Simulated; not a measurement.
# Bi2Hg3Cl8S2, a composed functional: a self-consistent calculation at fixed positions

Program: an electronic-structure code (development build), plane waves with its own PAW datasets. The cell is a slab in vacuum. It was generated, and needn't be a real material.

## Input

Lengths are in Å, energies in eV and positions fractional. Keys for the starting density, mixing and convergence are left out.

```yaml
crystal:
  lattice:
    - [9.366018, 0.0, 0.0]
    - [0.163633, 7.53023, 0.0]
    - [0.0, 0.0, 21.90550805]
  atoms:
    - { symbol: Bi, position: [0.449457, 0.745896, 0.41536432] }
    - { symbol: Bi, position: [0.769487, 0.855363, 0.55752438] }
    - { symbol: Hg, position: [0.296647, 0.058048, 0.61196974] }
    - { symbol: Hg, position: [0.127867, 0.294678, 0.47165347] }
    - { symbol: Hg, position: [0.272496, 0.531144, 0.60719925] }
    - { symbol: Cl, position: [0.723493, 0.156043, 0.55083495] }
    - { symbol: Cl, position: [0.555532, 0.426867, 0.41969534] }
    - { symbol: Cl, position: [0.483677, 0.824922, 0.52316407] }
    - { symbol: Cl, position: [0.946497, 0.552383, 0.56691507] }
    - { symbol: Cl, position: [0.781735, 0.765961, 0.43544602] }
    - { symbol: Cl, position: [0.305952, 0.033142, 0.38803026] }
    - { symbol: Cl, position: [0.213479, 0.64295, 0.43903899] }
    - { symbol: Cl, position: [0.029338, 0.950225, 0.52982062] }
    - { symbol: S, position: [0.944345, 0.281936, 0.41632312] }
    - { symbol: S, position: [0.309685, 0.304252, 0.53818543] }
kpoints:
  mp_grid: { grid: [2, 3, 1], shift: [0.5, 0.0, 0.0] }
magnetization:
  spin_polarized: false
scf:
  occupations: { method: fermi_dirac, width: 0.0128 }
  lower_state_search: "off"
hamiltonian:
  pseudopotentials: { kind: paw }
  xc: { exchange: { b88: 0.88, rpw86: 0.12 }, correlation: pbe }
efield:
  axis: 3
  dipole_correction: true
  amplitude: -0.16
basis:
  ecutwfc: 420
```

## Result

- Free energy: -76965.9560 eV per cell, -5131.0637 eV per atom (its zero depends on the PAW datasets)
- Energy extrapolated to zero smearing: -76965.9473 eV per cell
- Valence electrons: 158
- k-points at the start of the run: 3
- Spin: not polarised

Electrons near each atom are the smooth valence density's integral over a sphere (radii in Å: Bi 1.40, Hg 1.40, Cl 1.28, S 1.32). The spheres may overlap, only waves up to 11 Å⁻¹ are summed, and the values aren't ionic charges.

| Atom | Electrons |
|---|---|
| Bi 1 | 12.73 |
| Bi 2 | 12.71 |
| Hg 3 | 18.47 |
| Hg 4 | 18.92 |
| Hg 5 | 18.51 |
| Cl 6 | 6.28 |
| Cl 7 | 6.14 |
| Cl 8 | 6.27 |
| Cl 9 | 6.16 |
| Cl 10 | 6.11 |
| Cl 11 | 6.16 |
| Cl 12 | 6.24 |
| Cl 13 | 6.18 |
| S 14 | 5.24 |
| S 15 | 5.48 |

Long-wave Fourier components of the smooth valence density, as its integral over the cell times exp(-iG·r), in electrons:

| h k l | d, Å | Re | Im |
|---|---|---|---|
| 0 0 1 | 21.905 | -138 | 11.9 |
| 0 0 2 | 10.953 | 87.0 | -17.2 |
| 1 0 0 | 9.364 | -3.54 | -41.2 |
| 1 0 1 | 8.610 | 11.0 | 34.5 |
| 1 0 -1 | 8.610 | -10.4 | 29.7 |
| 0 1 0 | 7.530 | 2.57 | 4.09 |
| 0 0 3 | 7.302 | -26.4 | 13.4 |
| 0 1 1 | 7.121 | 0.27 | 0.64 |
| 0 1 -1 | 7.121 | -3.98 | -7.17 |
| 1 0 2 | 7.117 | -5.88 | -14.2 |
| 1 0 -2 | 7.117 | 21.1 | -5.79 |
| 0 1 2 | 6.205 | -2.23 | -7.14 |
| 0 1 -2 | 6.205 | 3.11 | 8.71 |
| 1 1 0 | 5.931 | -24.7 | -8.58 |

This state isn't known to be the ground state.
